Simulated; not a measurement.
# Cl6Zr6, PBE: a self-consistent calculation at fixed positions

Program: an electronic-structure code (development build), plane waves with its own PAW datasets. The cell is a slab in vacuum. It was generated, and needn't be a real material.

## Input

Lengths are in Å, energies in eV and positions fractional. Keys for the starting density, mixing and convergence are left out.

```yaml
crystal:
  lattice:
    - [3.392076, 0.0, 0.0]
    - [-1.776802, 3.032156, 0.0]
    - [0.0, 0.0, 41.98889184]
  atoms:
    - { symbol: Cl, position: [0.29145, 0.641342, 0.20243449] }
    - { symbol: Cl, position: [0.817582, 0.976977, 0.42007913] }
    - { symbol: Cl, position: [0.503909, 0.374653, 0.63842337] }
    - { symbol: Cl, position: [0.280868, 0.650069, 0.36518509] }
    - { symbol: Cl, position: [0.848904, 0.969017, 0.58070288] }
    - { symbol: Cl, position: [0.370271, 0.352701, 0.79756551] }
    - { symbol: Zr, position: [0.009858, 0.013707, 0.25710275] }
    - { symbol: Zr, position: [0.519131, 0.299509, 0.47263785] }
    - { symbol: Zr, position: [0.202759, 0.729423, 0.69006742] }
    - { symbol: Zr, position: [0.604673, 0.280437, 0.30850123] }
    - { symbol: Zr, position: [0.224503, 0.743305, 0.52452087] }
    - { symbol: Zr, position: [0.728391, 0.972466, 0.742875] }
kpoints:
  mp_grid: { grid: [6, 6, 1], shift: [0.0, 0.5, 0.0] }
magnetization:
  spin_polarized: false
scf:
  occupations: { method: fermi_dirac, width: 0.1081 }
  lower_state_search: "off"
hamiltonian:
  pseudopotentials: { kind: paw }
  xc: pbe
efield:
  axis: 3
  dipole_correction: true
basis:
  ecutwfc: 420
```

## Result

- Free energy: -31589.1240 eV per cell, -2632.4270 eV per atom (its zero depends on the PAW datasets)
- Energy extrapolated to zero smearing: -31589.0474 eV per cell
- Valence electrons: 114
- k-points at the start of the run: 18
- Spin: not polarised

Electrons near each atom are the smooth valence density's integral over a sphere (radii in Å: Cl 1.28, Zr 1.40). The spheres may overlap, only waves up to 11 Å⁻¹ are summed, and the values aren't ionic charges.

| Atom | Electrons |
|---|---|
| Cl 1 | 6.09 |
| Cl 2 | 6.13 |
| Cl 3 | 6.13 |
| Cl 4 | 6.11 |
| Cl 5 | 6.11 |
| Cl 6 | 6.09 |
| Zr 7 | 9.91 |
| Zr 8 | 9.92 |
| Zr 9 | 9.92 |
| Zr 10 | 9.92 |
| Zr 11 | 9.91 |
| Zr 12 | 9.90 |

Long-wave Fourier components of the smooth valence density, as its integral over the cell times exp(-iG·r), in electrons:

| h k l | d, Å | Re | Im |
|---|---|---|---|
| 0 0 1 | 41.989 | -50.5 | -0.12 |
| 0 0 2 | 20.994 | -24.5 | 0.25 |
| 0 0 3 | 13.996 | 3.50 | -0.65 |
| 0 0 4 | 10.497 | 27.9 | 1.29 |
| 0 0 5 | 8.398 | -11.6 | -1.52 |
| 0 0 6 | 6.998 | -0.01 | 0.75 |
| 0 0 7 | 5.998 | -2.64 | 0.51 |
| 0 0 8 | 5.249 | -1.81 | -0.92 |
| 0 0 9 | 4.665 | -0.79 | -0.06 |
| 0 0 10 | 4.199 | 5.16 | 1.32 |
| 0 0 11 | 3.817 | 1.99 | -1.30 |
| 0 0 12 | 3.499 | -1.69 | -0.26 |
| 0 0 13 | 3.230 | -2.51 | 1.98 |
| 0 1 0 | 3.032 | 5.81 | 2.33 |

This state isn't known to be the ground state.
